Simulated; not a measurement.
# Cu2S2, PBE with spin-orbit coupling: a self-consistent calculation at fixed positions

Program: an electronic-structure code (development build), plane waves with its own PAW datasets. The cell is a known structure type with other elements put in, at an estimated volume. It was generated, and needn't be a real material.

## Input

Lengths are in Å, energies in eV and positions fractional. Keys for the starting density, mixing and convergence are left out.

```yaml
crystal:
  lattice:
    - [1.88885577, 3.27159168, 0.0]
    - [-1.88885577, 3.27159168, 0.0]
    - [0.0, 0.0, 6.16614353]
  atoms:
    - { symbol: Cu, position: [0.33333, 0.33334, 0.0], spin: 1, spin_axis: [0.0, 0.0, 1.0] }
    - { symbol: Cu, position: [0.66666, 0.66667, 0.5], spin: 1, spin_axis: [0.0, 0.0, 1.0] }
    - { symbol: S, position: [0.33333, 0.33334, 0.385] }
    - { symbol: S, position: [0.66666, 0.66667, 0.885] }
kpoints:
  mp_grid: { grid: [6, 6, 3], shift: [0.0, 0.0, 0.0] }
magnetization:
  noncollinear: true
  spin_orbit: true
scf:
  occupations: { method: fermi_dirac }
hamiltonian:
  pseudopotentials: { kind: paw_fr }
  xc: pbe
basis:
  ecutwfc: 420
```

## Result

- Free energy: -15055.8608 eV per cell, -3763.9652 eV per atom (its zero depends on the PAW datasets)
- Energy extrapolated to zero smearing: -15055.7895 eV per cell
- Valence electrons: 50
- k-points at the start of the run: 15
- Spin: spinor wavefunctions, with every site's spin moment under 0.01 μB

Electrons near each atom are the smooth valence density's integral over a sphere (radii in Å: Cu 1.40, S 1.32). The spheres may overlap, only waves up to 11 Å⁻¹ are summed, and the values aren't ionic charges.

| Atom | Electrons |
|---|---|
| Cu 1 | 18.71 |
| Cu 2 | 18.71 |
| S 3 | 5.34 |
| S 4 | 5.34 |

Long-wave Fourier components of the smooth valence density, as its integral over the cell times exp(-iG·r), in electrons:

| h k l | d, Å | Re | Im |
|---|---|---|---|
| 1 1 0 | 3.272 | -18.0 | 0.00 |
| 0 1 0 | 3.272 | -18.0 | 0.00 |
| 1 0 0 | 3.272 | -18.0 | 0.00 |
| 0 0 2 | 3.083 | 30.0 | 5.37 |
| 1 1 1 | 2.890 | 2.76 | 21.5 |
| 1 1 -1 | 2.890 | -2.76 | 21.5 |
| 0 1 1 | 2.890 | -2.76 | -21.5 |
| 0 1 -1 | 2.890 | 2.76 | -21.5 |
| 1 0 1 | 2.890 | -2.76 | -21.5 |
| 1 0 -1 | 2.890 | 2.76 | -21.5 |
| 0 1 2 | 2.244 | -12.5 | -1.26 |
| 0 1 -2 | 2.244 | -12.5 | 1.26 |
| 1 0 2 | 2.244 | -12.5 | -1.26 |
| 1 0 -2 | 2.244 | -12.5 | 1.26 |

This state isn't known to be the ground state.
